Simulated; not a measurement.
# Li8Pb3SeAg4, PBE: a self-consistent calculation at fixed positions

Program: an electronic-structure code (development build), plane waves with its own PAW datasets. The cell is a crystal's, with a point defect. It was generated, and needn't be a real material.

## Input

Lengths are in Å, energies in eV and positions fractional. Keys for the starting density, mixing and convergence are left out.

```yaml
crystal:
  lattice:
    - [-6.641393, 0.090422, 0.024527]
    - [-0.024527, 0.015752, 6.733901]
    - [3.218011, 6.38796, 3.370438]
  atoms:
    - { symbol: Li, position: [0.888255, 0.142287, 0.243762] }
    - { symbol: Li, position: [0.384717, 0.613923, 0.263782] }
    - { symbol: Li, position: [0.639924, 0.86745, 0.745157] }
    - { symbol: Li, position: [0.127903, 0.373272, 0.741792] }
    - { symbol: Pb, position: [0.985206, 0.018335, 0.991681] }
    - { symbol: Pb, position: [0.507815, 0.502513, 0.013629] }
    - { symbol: Se, position: [0.76404, 0.735193, 0.518849] }
    - { symbol: Pb, position: [0.233131, 0.25546, 0.473979] }
    - { symbol: Ag, position: [0.596825, 0.371612, 0.73853] }
    - { symbol: Ag, position: [0.122146, 0.875112, 0.736667] }
    - { symbol: Ag, position: [0.883984, 0.632062, 0.25213] }
    - { symbol: Ag, position: [0.392776, 0.105236, 0.279131] }
    - { symbol: Li, position: [0.755047, 0.232628, 0.504084] }
    - { symbol: Li, position: [0.228756, 0.754063, 0.489602] }
    - { symbol: Li, position: [0.984684, 0.535452, 0.998548] }
    - { symbol: Li, position: [0.501309, 0.005442, 0.001957] }
kpoints:
  mp_grid: { grid: [3, 3, 3], shift: [0.5, 0.5, 0.0] }
magnetization:
  spin_polarized: true
scf:
  occupations: { method: methfessel_paxton, width: 0.0297 }
hamiltonian:
  pseudopotentials: { kind: paw }
  xc: pbe
total_charge: -1
basis:
  ecutwfc: 420
```

## Result

- Free energy: -73183.1451 eV per cell, -4573.9466 eV per atom (its zero depends on the PAW datasets)
- Energy extrapolated to zero smearing: -73183.1450 eV per cell
- Valence electrons: 159
- k-points at the start of the run: 14
- Spin: collinear, with every site's spin moment under 0.01 μB

Electrons near each atom are the smooth valence density's integral over a sphere (radii in Å: Li 1.40, Pb 1.40, Se 1.40, Ag 1.40). The spheres may overlap, only waves up to 11 Å⁻¹ are summed, and the values aren't ionic charges.

| Atom | Electrons |
|---|---|
| Li 1 | 2.79 |
| Li 2 | 2.71 |
| Li 3 | 2.73 |
| Li 4 | 2.69 |
| Pb 5 | 12.21 |
| Pb 6 | 12.20 |
| Se 7 | 14.98 |
| Pb 8 | 12.29 |
| Ag 9 | 18.12 |
| Ag 10 | 18.13 |
| Ag 11 | 18.16 |
| Ag 12 | 18.14 |
| Li 13 | 2.68 |
| Li 14 | 2.70 |
| Li 15 | 2.68 |
| Li 16 | 2.61 |

Long-wave Fourier components of the smooth valence density, as its integral over the cell times exp(-iG·r), in electrons:

| h k l | d, Å | Re | Im |
|---|---|---|---|
| 0 0 1 | 6.423 | -8.64 | -0.55 |
| 0 1 1 | 5.976 | -1.93 | -1.56 |
| 1 0 0 | 5.966 | 0.74 | 3.23 |
| 0 1 0 | 5.953 | 0.41 | 3.41 |
| 1 0 -1 | 5.833 | 0.54 | 1.20 |
| 1 1 0 | 4.745 | -3.06 | 3.61 |
| 1 -1 -1 | 4.711 | -2.82 | 0.87 |
| 1 1 1 | 3.859 | 30.2 | 49.0 |
| 1 -1 0 | 3.829 | 31.3 | -49.7 |
| 1 1 -1 | 3.775 | 34.6 | -49.2 |
| 1 -1 -2 | 3.769 | 30.7 | 50.1 |
| 1 0 1 | 3.645 | -1.04 | 0.36 |
| 0 1 2 | 3.621 | 6.27 | 6.64 |
| 0 1 -1 | 3.606 | 0.12 | -2.57 |

This state isn't known to be the ground state.
